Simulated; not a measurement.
# N2O4Na2Yb2Cu2Si2, a composed functional: a self-consistent calculation at fixed positions

Program: an electronic-structure code (development build), plane waves with its own PAW datasets. The cell is a stack of two films. It was generated, and needn't be a real material.

## Input

Lengths are in Å, energies in eV and positions fractional. Keys for the starting density, mixing and convergence are left out.

```yaml
crystal:
  lattice:
    - [3.870743, 0.01208, -0.018829]
    - [1.946991, 3.785947, 0.001782]
    - [-0.073426, 0.045387, 15.102441]
  atoms:
    - { symbol: "N", position: [0.88165, 0.56356, 0.183218] }
    - { symbol: "N", position: [0.426626, 0.54564, 0.427911] }
    - { symbol: O, position: [0.8925, 0.518305, 0.104706] }
    - { symbol: O, position: [0.410468, 0.464204, 0.353699] }
    - { symbol: O, position: [0.70365, 0.94065, 0.206061] }
    - { symbol: O, position: [0.250438, 0.843304, 0.45357] }
    - { symbol: Na, position: [0.594013, 0.177669, 0.039501] }
    - { symbol: Na, position: [0.132318, 0.047134, 0.300976] }
    - { symbol: Yb, position: [0.799239, 0.565185, 0.695098] }
    - { symbol: Yb, position: [0.760686, 0.575761, 0.911264] }
    - { symbol: Cu, position: [0.092463, 0.890844, 0.802683] }
    - { symbol: Cu, position: [0.413443, 0.250926, 0.567957] }
    - { symbol: Si, position: [0.120228, 0.909633, 0.571432] }
    - { symbol: Si, position: [0.407899, 0.228322, 0.797943] }
kpoints:
  mp_grid: { grid: [5, 5, 2], shift: [0.0, 0.0, 0.0] }
magnetization:
  spin_polarized: false
scf:
  occupations: { method: fermi_dirac, width: 0.1118 }
  lower_state_search: "off"
hamiltonian:
  pseudopotentials: { kind: paw }
  xc:
    exchange: { pbe: { weight: 1.0, kappa: 0.476, mu: 0.1943 } }
    correlation: { pbe: { weight: 1.0, beta: 0.0568 } }
basis:
  ecutwfc: 420
```

## Result

- Free energy: -47970.7864 eV per cell, -3426.4847 eV per atom (its zero depends on the PAW datasets)
- Energy extrapolated to zero smearing: -47970.6071 eV per cell
- Valence electrons: 146
- k-points at the start of the run: 26
- Spin: not polarised

Electrons near each atom are the smooth valence density's integral over a sphere (radii in Å: N 1.02, O 0.95, Na 1.40, Yb 1.40, Cu 1.40, Si 1.40). The spheres may overlap, only waves up to 11 Å⁻¹ are summed, and the values aren't ionic charges.

| Atom | Electrons |
|---|---|
| N 1 | 5.64 |
| N 2 | 6.53 |
| O 3 | 6.05 |
| O 4 | 6.11 |
| O 5 | 5.61 |
| O 6 | 6.18 |
| Na 7 | 8.32 |
| Na 8 | 8.34 |
| Yb 9 | 22.23 |
| Yb 10 | 22.15 |
| Cu 11 | 18.96 |
| Cu 12 | 18.72 |
| Si 13 | 3.76 |
| Si 14 | 3.64 |

Long-wave Fourier components of the smooth valence density, as its integral over the cell times exp(-iG·r), in electrons:

| h k l | d, Å | Re | Im |
|---|---|---|---|
| 0 0 1 | 15.102 | -0.88 | 32.5 |
| 0 0 2 | 7.551 | -10.5 | 3.88 |
| 0 0 3 | 5.034 | -3.70 | 7.14 |
| 0 1 0 | 3.780 | -18.5 | 8.02 |
| 0 0 4 | 3.775 | -5.48 | -3.70 |
| 0 1 1 | 3.672 | -17.3 | -0.47 |
| 0 1 -1 | 3.662 | 7.79 | 26.1 |
| 1 1 0 | 3.454 | -8.60 | -10.7 |
| 1 0 0 | 3.437 | 2.74 | 16.1 |
| 0 1 2 | 3.388 | -27.5 | -15.6 |
| 0 1 -2 | 3.372 | 12.6 | -24.1 |
| 1 1 -1 | 3.371 | -18.5 | -6.91 |
| 1 1 1 | 3.363 | 4.17 | -16.9 |
| 1 0 -1 | 3.359 | 27.7 | 21.5 |

This state isn't known to be the ground state.
